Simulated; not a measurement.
# Cu8Rb6, PBE: a self-consistent calculation at fixed positions

Program: an electronic-structure code (development build), plane waves with its own PAW datasets. The cell is disordered. It was generated, and needn't be a real material.

## Input

Lengths are in Å, energies in eV and positions fractional. Keys for the starting density, mixing and convergence are left out.

```yaml
crystal:
  lattice:
    - [7.059167, -0.160379, 0.855351]
    - [0.930709, 7.243294, 1.169973]
    - [0.094333, 0.120921, 7.055888]
  atoms:
    - { symbol: Cu, position: [0.353567, 0.942602, 0.777278] }
    - { symbol: Cu, position: [0.371724, 0.885228, 0.441356] }
    - { symbol: Cu, position: [0.565425, 0.016214, 0.994659] }
    - { symbol: Cu, position: [0.040205, 0.859294, 0.599335] }
    - { symbol: Cu, position: [0.276272, 0.627802, 0.761352] }
    - { symbol: Cu, position: [0.689382, 0.764529, 0.654255] }
    - { symbol: Cu, position: [0.885636, 0.372188, 0.474325] }
    - { symbol: Cu, position: [0.069118, 0.156589, 0.70192] }
    - { symbol: Rb, position: [0.210447, 0.269854, 0.036189] }
    - { symbol: Rb, position: [0.663989, 0.654353, 0.226217] }
    - { symbol: Rb, position: [0.710367, 0.380692, 0.87587] }
    - { symbol: Rb, position: [0.148657, 0.6517, 0.269494] }
    - { symbol: Rb, position: [0.435888, 0.304943, 0.530273] }
    - { symbol: Rb, position: [0.815846, 0.063933, 0.285569] }
kpoints:
  mp_grid: { grid: [3, 3, 3], shift: [0.0, 0.0, 0.0] }
magnetization:
  spin_polarized: false
scf:
  occupations: { method: fermi_dirac }
  lower_state_search: "off"
hamiltonian:
  pseudopotentials: { kind: paw }
  xc: pbe
basis:
  ecutwfc: 420
```

## Result

- Free energy: -72595.4729 eV per cell, -5185.3909 eV per atom (its zero depends on the PAW datasets)
- Energy extrapolated to zero smearing: -72595.3809 eV per cell
- Valence electrons: 206
- k-points at the start of the run: 14
- Spin: not polarised

Electrons near each atom are the smooth valence density's integral over a sphere (radii in Å: Cu 1.40, Rb 1.40). The spheres may overlap, only waves up to 11 Å⁻¹ are summed, and the values aren't ionic charges.

| Atom | Electrons |
|---|---|
| Cu 1 | 18.48 |
| Cu 2 | 18.37 |
| Cu 3 | 18.33 |
| Cu 4 | 18.39 |
| Cu 5 | 18.33 |
| Cu 6 | 18.20 |
| Cu 7 | 18.39 |
| Cu 8 | 18.41 |
| Rb 9 | 7.53 |
| Rb 10 | 7.54 |
| Rb 11 | 7.54 |
| Rb 12 | 7.52 |
| Rb 13 | 7.53 |
| Rb 14 | 7.55 |

Long-wave Fourier components of the smooth valence density, as its integral over the cell times exp(-iG·r), in electrons:

| h k l | d, Å | Re | Im |
|---|---|---|---|
| 0 1 0 | 7.243 | 35.8 | 23.1 |
| 1 0 0 | 7.013 | -5.50 | -17.1 |
| 0 0 1 | 6.901 | -38.6 | 52.5 |
| 0 1 1 | 5.461 | -10.6 | -0.96 |
| 1 1 0 | 5.313 | -4.76 | -37.7 |
| 1 0 1 | 5.227 | -4.75 | 3.47 |
| 1 -1 0 | 4.802 | -30.8 | 8.99 |
| 1 1 1 | 4.705 | -2.56 | 34.0 |
| 1 0 -1 | 4.660 | -53.1 | -1.33 |
| 0 1 -1 | 4.633 | 16.5 | -32.9 |
| 1 -1 -1 | 3.998 | -3.41 | -0.82 |
| 1 -1 1 | 3.888 | -5.50 | 22.4 |
| 1 1 -1 | 3.844 | -33.3 | 19.4 |
| 0 2 0 | 3.621 | -4.86 | 22.7 |

This state isn't known to be the ground state.
